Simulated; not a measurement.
# YSi2, r2SCAN: a self-consistent calculation at fixed positions

Program: an electronic-structure code (development build), plane waves with its own PAW datasets. The cell is a known structure type with other elements put in, at an estimated volume. It was generated, and needn't be a real material.

## Input

Lengths are in Å, energies in eV and positions fractional. Keys for the starting density, mixing and convergence are left out.

```yaml
crystal:
  lattice:
    - [0.0, 3.474584, 0.0]
    - [3.474584, 0.0, 0.0]
    - [1.737292, 1.737292, -4.667664]
  atoms:
    - { symbol: "Y", position: [0.0, 0.0, 0.0] }
    - { symbol: Si, position: [0.333, 0.333, 0.334] }
    - { symbol: Si, position: [0.667, 0.667, 0.666] }
kpoints:
  mp_grid: { grid: [6, 6, 4], shift: [0.0, 0.0, 0.5] }
magnetization:
  spin_polarized: false
scf:
  occupations: { method: fermi_dirac }
  lower_state_search: "off"
hamiltonian:
  pseudopotentials: { kind: paw }
  xc: r2scan
basis:
  ecutwfc: 500
```

## Result

- Free energy: -5137.6634 eV per cell, -1712.5545 eV per atom (its zero depends on the PAW datasets)
- Energy extrapolated to zero smearing: -5137.6141 eV per cell
- Valence electrons: 19
- k-points at the start of the run: 42
- Spin: not polarised

Electrons near each atom are the smooth valence density's integral over a sphere (radii in Å: Y 1.40, Si 1.40). The spheres may overlap, only waves up to 11 Å⁻¹ are summed, and the values aren't ionic charges.

| Atom | Electrons |
|---|---|
| Y 1 | 9.09 |
| Si 2 | 3.18 |
| Si 3 | 3.18 |

Long-wave Fourier components of the smooth valence density, as its integral over the cell times exp(-iG·r), in electrons:

| h k l | d, Å | Re | Im |
|---|---|---|---|
| 0 0 1 | 4.668 | 5.38 | 0.00 |
| 0 1 0 | 3.256 | 4.46 | 0.00 |
| 0 1 1 | 3.256 | 4.45 | 0.00 |
| 1 0 0 | 3.256 | 4.46 | 0.00 |
| 1 0 1 | 3.256 | 4.45 | 0.00 |
| 1 1 1 | 2.457 | 4.87 | 0.00 |
| 1 -1 0 | 2.457 | 4.87 | 0.00 |
| 0 0 2 | 2.334 | 3.31 | 0.00 |
| 0 1 -1 | 2.318 | 4.24 | 0.00 |
| 1 0 -1 | 2.318 | 4.24 | 0.00 |
| 0 1 2 | 2.318 | 4.25 | 0.00 |
| 1 0 2 | 2.318 | 4.25 | 0.00 |
| 1 1 0 | 2.174 | 3.22 | 0.00 |
| 1 1 2 | 2.174 | 3.22 | 0.00 |

This state isn't known to be the ground state.
